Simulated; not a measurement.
# Pb4O2F2Cl2, a composed functional: a self-consistent calculation at fixed positions

Program: an electronic-structure code (development build), plane waves with its own PAW datasets. The cell is strained, with displaced atoms. It was generated, and needn't be a real material.

## Input

Lengths are in Å, energies in eV and positions fractional. Keys for the starting density, mixing and convergence are left out.

```yaml
crystal:
  lattice:
    - [-5.860215, -0.057013, -0.015539]
    - [-0.057013, -5.937585, 0.025765]
    - [0.045539, 2.94055, 6.342131]
  atoms:
    - { symbol: Pb, position: [0.787999, 0.89509, 0.304559] }
    - { symbol: Pb, position: [0.262666, 0.391104, 0.269502] }
    - { symbol: Pb, position: [0.783321, 0.633873, 0.704738] }
    - { symbol: Pb, position: [0.244744, 0.155423, 0.716082] }
    - { symbol: O, position: [0.013187, 0.246998, 0.50245] }
    - { symbol: O, position: [0.022916, 0.793905, 0.516117] }
    - { symbol: F, position: [0.484618, 0.211789, 0.505325] }
    - { symbol: F, position: [0.467998, 0.705677, 0.486422] }
    - { symbol: Cl, position: [0.786886, 0.275342, 0.019822] }
    - { symbol: Cl, position: [0.209444, 0.713855, 0.008568] }
kpoints:
  mp_grid: { grid: [3, 4, 3], shift: [0.5, 0.0, 0.5] }
magnetization:
  spin_polarized: false
scf:
  occupations: { method: fermi_dirac, width: 0.0381 }
  lower_state_search: "off"
hamiltonian:
  pseudopotentials: { kind: paw }
  xc:
    exchange: { pbe: { weight: 1.0, kappa: 0.545, mu: 0.2647 } }
    correlation: lyp
total_charge: -2
basis:
  ecutwfc: 420
```

## Result

- Free energy: -52711.0114 eV per cell, -5271.1011 eV per atom (its zero depends on the PAW datasets)
- Energy extrapolated to zero smearing: -52710.9959 eV per cell
- Valence electrons: 98
- k-points at the start of the run: 19
- Spin: not polarised

Electrons near each atom are the smooth valence density's integral over a sphere (radii in Å: Pb 1.40, O 0.95, F 0.96, Cl 1.28). The spheres may overlap, only waves up to 11 Å⁻¹ are summed, and the values aren't ionic charges.

| Atom | Electrons |
|---|---|
| Pb 1 | 12.00 |
| Pb 2 | 11.95 |
| Pb 3 | 11.94 |
| Pb 4 | 12.06 |
| O 5 | 5.62 |
| O 6 | 5.61 |
| F 7 | 6.72 |
| F 8 | 6.71 |
| Cl 9 | 6.23 |
| Cl 10 | 6.25 |

Long-wave Fourier components of the smooth valence density, as its integral over the cell times exp(-iG·r), in electrons:

| h k l | d, Å | Re | Im |
|---|---|---|---|
| 0 0 1 | 6.355 | -23.7 | -0.72 |
| 1 0 0 | 5.859 | 5.60 | -3.67 |
| 0 1 0 | 5.397 | -1.79 | -1.49 |
| 0 1 -1 | 5.361 | -5.04 | -1.33 |
| 1 0 -1 | 4.319 | 2.84 | -1.18 |
| 1 0 1 | 4.296 | 2.87 | 1.98 |
| 1 1 0 | 4.000 | -13.9 | 6.40 |
| 1 1 -1 | 3.995 | -12.7 | 6.40 |
| 1 -1 0 | 3.940 | 18.6 | 0.33 |
| 1 -1 1 | 3.917 | 8.93 | 1.12 |
| 0 1 1 | 3.463 | -3.29 | -1.31 |
| 0 1 -2 | 3.434 | 3.73 | -1.47 |
| 0 0 2 | 3.177 | 0.45 | -2.44 |
| 1 1 1 | 2.990 | 27.8 | -6.23 |

This state isn't known to be the ground state.
